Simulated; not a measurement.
# I6AuRb2, r2SCAN: a self-consistent calculation at fixed positions

Program: an electronic-structure code (development build), plane waves with its own PAW datasets. The cell is a known structure type with other elements put in, then strained and with its atoms displaced. It was generated, and needn't be a real material.

## Input

Lengths are in Å, energies in eV and positions fractional. Keys for the starting density, mixing and convergence are left out.

```yaml
crystal:
  lattice:
    - [0.268591, 5.502482, 5.595025]
    - [5.62257, 0.235414, 5.628202]
    - [5.671937, 5.585026, 0.186048]
  atoms:
    - { symbol: I, position: [0.749644, 0.256844, 0.232358] }
    - { symbol: I, position: [0.252235, 0.757311, 0.229982] }
    - { symbol: I, position: [0.227995, 0.769952, 0.7602] }
    - { symbol: I, position: [0.757123, 0.245082, 0.7478] }
    - { symbol: I, position: [0.235509, 0.23287, 0.769587] }
    - { symbol: I, position: [0.746969, 0.767497, 0.248682] }
    - { symbol: Au, position: [0.991837, 0.009187, 0.001651] }
    - { symbol: Rb, position: [0.253996, 0.254462, 0.232633] }
    - { symbol: Rb, position: [0.750053, 0.758422, 0.734676] }
kpoints:
  mp_grid: { grid: [3, 3, 3], shift: [0.5, 0.0, 0.5] }
magnetization:
  spin_polarized: false
scf:
  occupations: { method: fermi_dirac }
  lower_state_search: "off"
hamiltonian:
  pseudopotentials: { kind: paw }
  xc: r2scan
basis:
  ecutwfc: 500
```

## Result

- Free energy: -64893.8096 eV per cell, -7210.4233 eV per atom (its zero depends on the PAW datasets)
- Energy extrapolated to zero smearing: -64893.7670 eV per cell
- Valence electrons: 139
- k-points at the start of the run: 14
- Spin: not polarised

Electrons near each atom are the smooth valence density's integral over a sphere (radii in Å: I 1.40, Au 1.40, Rb 1.40). The spheres may overlap, only waves up to 11 Å⁻¹ are summed, and the values aren't ionic charges.

| Atom | Electrons |
|---|---|
| I 1 | 15.13 |
| I 2 | 15.12 |
| I 3 | 15.12 |
| I 4 | 15.12 |
| I 5 | 15.15 |
| I 6 | 15.12 |
| Au 7 | 18.08 |
| Rb 8 | 7.45 |
| Rb 9 | 7.44 |

Long-wave Fourier components of the smooth valence density, as its integral over the cell times exp(-iG·r), in electrons:

| h k l | d, Å | Re | Im |
|---|---|---|---|
| 1 1 1 | 6.599 | 22.0 | -0.23 |
| 0 0 1 | 6.311 | 23.1 | -0.10 |
| 0 1 0 | 6.231 | 22.4 | -1.07 |
| 1 0 0 | 6.184 | 20.0 | 1.05 |
| 1 1 0 | 5.514 | 31.4 | -2.35 |
| 0 1 1 | 5.503 | 31.2 | -0.12 |
| 1 0 1 | 5.418 | 30.9 | 0.88 |
| 1 1 2 | 3.976 | 0.58 | -3.54 |
| 1 2 1 | 3.972 | 0.81 | 1.63 |
| 2 1 1 | 3.916 | 0.33 | 1.49 |
| 1 0 -1 | 3.822 | 0.47 | -6.57 |
| 0 1 -1 | 3.815 | 0.42 | -4.23 |
| 1 -1 0 | 3.755 | 0.33 | -0.02 |
| 1 2 2 | 3.414 | 12.7 | -0.91 |

This state isn't known to be the ground state.
